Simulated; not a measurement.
# LaS2Cs, PBE: a self-consistent calculation at fixed positions

Program: an electronic-structure code (development build), plane waves with its own PAW datasets. The cell is a known structure type with other elements put in, then strained and with its atoms displaced. It was generated, and needn't be a real material.

## Input

Lengths are in Å, energies in eV and positions fractional. Keys for the starting density, mixing and convergence are left out.

```yaml
crystal:
  lattice:
    - [4.195283, 0.00292, 0.003704]
    - [-2.095112, 3.621345, 0.003357]
    - [-2.090209, 1.216843, 7.488654]
  atoms:
    - { symbol: La, position: [0.5011, 0.507909, 0.490081] }
    - { symbol: S, position: [0.23185, 0.790697, 0.709945] }
    - { symbol: S, position: [0.802843, 0.282119, 0.312787] }
    - { symbol: Cs, position: [0.042536, 0.036817, 0.027098] }
kpoints:
  mp_grid: { grid: [5, 5, 3], shift: [0.0, 0.0, 0.0] }
magnetization:
  spin_polarized: false
scf:
  occupations: { method: fermi_dirac }
  lower_state_search: "off"
hamiltonian:
  pseudopotentials: { kind: paw }
  xc: pbe
basis:
  ecutwfc: 420
```

## Result

- Free energy: -13731.8598 eV per cell, -3432.9650 eV per atom (its zero depends on the PAW datasets)
- Energy extrapolated to zero smearing: -13731.8598 eV per cell
- Valence electrons: 32
- k-points at the start of the run: 38
- Spin: not polarised

Electrons near each atom are the smooth valence density's integral over a sphere (radii in Å: La 1.40, S 1.32, Cs 1.40). The spheres may overlap, only waves up to 11 Å⁻¹ are summed, and the values aren't ionic charges.

| Atom | Electrons |
|---|---|
| La 1 | 8.26 |
| S 2 | 5.36 |
| S 3 | 5.51 |
| Cs 4 | 6.75 |

Long-wave Fourier components of the smooth valence density, as its integral over the cell times exp(-iG·r), in electrons:

| h k l | d, Å | Re | Im |
|---|---|---|---|
| 0 0 1 | 7.489 | -5.24 | -1.48 |
| 0 0 2 | 3.744 | 3.70 | 0.10 |
| 1 0 0 | 3.588 | 0.34 | -1.20 |
| 1 -1 -1 | 3.582 | -0.61 | 0.74 |
| 0 1 0 | 3.575 | -1.01 | -0.76 |
| 1 0 -1 | 3.454 | 2.12 | -0.45 |
| 1 -1 0 | 3.453 | 2.36 | -0.72 |
| 0 1 1 | 3.451 | 2.38 | 0.47 |
| 1 0 1 | 3.054 | 11.7 | -1.97 |
| 1 -1 -2 | 3.048 | 12.1 | 1.96 |
| 0 1 -1 | 3.040 | 12.4 | -1.49 |
| 0 1 2 | 2.824 | 1.20 | -2.72 |
| 1 -1 1 | 2.823 | 1.57 | -0.76 |
| 1 0 -2 | 2.821 | 1.01 | 0.72 |

This state isn't known to be the ground state.
